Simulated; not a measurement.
# CdTe3, r2SCAN0: a self-consistent calculation at fixed positions

Program: an electronic-structure code (development build), plane waves with its own PAW datasets. The cell is a known structure type with other elements put in, at an estimated volume. It was generated, and needn't be a real material.

## Input

Lengths are in Å, energies in eV and positions fractional. Keys for the starting density, mixing and convergence are left out.

```yaml
crystal:
  lattice:
    - [6.075089, 0.0, 0.0]
    - [0.0, 6.075089, 0.0]
    - [0.0, 0.0, 6.075089]
  atoms:
    - { symbol: Cd, position: [0.0, 0.0, 0.0] }
    - { symbol: Te, position: [0.5, 0.0, 0.5] }
    - { symbol: Te, position: [0.0, 0.5, 0.5] }
    - { symbol: Te, position: [0.5, 0.5, 0.0] }
kpoints:
  mp_grid: { grid: [2, 2, 2], shift: [0, 0, 0] }
magnetization:
  spin_polarized: false
scf:
  occupations: { method: fermi_dirac, width: 0.0145 }
hamiltonian:
  pseudopotentials: { kind: paw }
  xc: r2scan0
basis:
  ecutwfc: 500
```

## Result

The hybrid ran on the mesh above. Its free energy and density were then corrected to a 3×3×3 mesh, by adding the change that an r2SCAN run showed between the two meshes.

- Free energy: -29245.5138 eV per cell, -7311.3784 eV per atom (its zero depends on the PAW datasets)
- Valence electrons: 68
- k-points at the start of the run: 4
- Spin: not polarised

Electrons near each atom are the smooth valence density's integral over a sphere (radii in Å: Cd 1.40, Te 1.40). The spheres may overlap, only waves up to 11 Å⁻¹ are summed, and the values aren't ionic charges.

| Atom | Electrons |
|---|---|
| Cd 1 | 18.38 |
| Te 2 | 13.72 |
| Te 3 | 13.72 |
| Te 4 | 13.72 |

Long-wave Fourier components of the smooth valence density, as its integral over the cell times exp(-iG·r), in electrons:

| h k l | d, Å | Re | Im |
|---|---|---|---|
| 0 0 1 | 6.075 | 4.04 | 0.00 |
| 0 1 0 | 6.075 | 4.04 | 0.00 |
| 1 0 0 | 6.075 | 4.04 | 0.00 |
| 0 1 1 | 4.296 | 4.11 | 0.00 |
| 0 1 -1 | 4.296 | 4.11 | 0.00 |
| 1 0 1 | 4.296 | 4.11 | 0.00 |
| 1 0 -1 | 4.296 | 4.11 | 0.00 |
| 1 1 0 | 4.296 | 4.11 | 0.00 |
| 1 -1 0 | 4.296 | 4.11 | 0.00 |
| 1 1 1 | 3.507 | 46.1 | 0.00 |
| 1 1 -1 | 3.507 | 46.1 | 0.00 |
| 1 -1 1 | 3.507 | 46.1 | 0.00 |
| 1 -1 -1 | 3.507 | 46.1 | 0.00 |
| 0 0 2 | 3.038 | 41.6 | 0.00 |

This state isn't known to be the ground state.
